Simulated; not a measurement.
# BrP, a composed functional: a self-consistent calculation at fixed positions

Program: an electronic-structure code (development build), plane waves with its own PAW datasets. The cell is a known structure type with other elements put in, at an estimated volume. It was generated, and needn't be a real material.

## Input

Lengths are in Å, energies in eV and positions fractional. Keys for the starting density, mixing and convergence are left out.

```yaml
crystal:
  lattice:
    - [0.0, 3.042202, 3.042202]
    - [3.042202, 0.0, 3.042202]
    - [3.042202, 3.042202, 0.0]
  atoms:
    - { symbol: Br, position: [0.0, 0.0, 0.0] }
    - { symbol: P, position: [0.25, 0.25, 0.25] }
kpoints:
  mp_grid: { grid: [3, 3, 3], shift: [0, 0, 0] }
magnetization:
  spin_polarized: false
scf:
  occupations: { method: fermi_dirac }
hamiltonian:
  pseudopotentials: { kind: paw }
  xc:
    exchange: pbe
    correlation: pbe
    exx: { coeff: 0.432, omega: 0.311 }
basis:
  ecutwfc: 420
```

## Result

The hybrid ran on the mesh above. Its free energy and density were then corrected to a 5×5×5 mesh, by adding the change that a PBE run showed between the two meshes.

- Free energy: -3539.3286 eV per cell, -1769.6643 eV per atom (its zero depends on the PAW datasets)
- Valence electrons: 12
- k-points at the start of the run: 4
- Spin: not polarised

Electrons near each atom are the smooth valence density's integral over a sphere (radii in Å: Br 1.40, P 1.39). The spheres may overlap, only waves up to 11 Å⁻¹ are summed, and the values aren't ionic charges.

| Atom | Electrons |
|---|---|
| Br 1 | 6.02 |
| P 2 | 4.01 |

Long-wave Fourier components of the smooth valence density, as its integral over the cell times exp(-iG·r), in electrons:

| h k l | d, Å | Re | Im |
|---|---|---|---|
| 0 0 1 | 3.513 | 3.53 | -2.22 |
| 0 1 0 | 3.513 | 3.53 | -2.22 |
| 1 0 0 | 3.513 | 3.53 | -2.22 |
| 1 1 1 | 3.513 | 3.53 | 2.22 |
| 0 1 1 | 3.042 | 1.14 | 0.00 |
| 1 0 1 | 3.042 | 1.14 | 0.00 |
| 1 1 0 | 3.042 | 1.14 | 0.00 |
| 0 1 -1 | 2.151 | 1.57 | 0.00 |
| 1 0 -1 | 2.151 | 1.57 | 0.00 |
| 1 1 2 | 2.151 | 1.57 | 0.00 |
| 1 2 1 | 2.151 | 1.57 | 0.00 |
| 1 -1 0 | 2.151 | 1.57 | 0.00 |
| 2 1 1 | 2.151 | 1.57 | 0.00 |
| 0 1 2 | 1.835 | 0.39 | 0.10 |

This state isn't known to be the ground state.
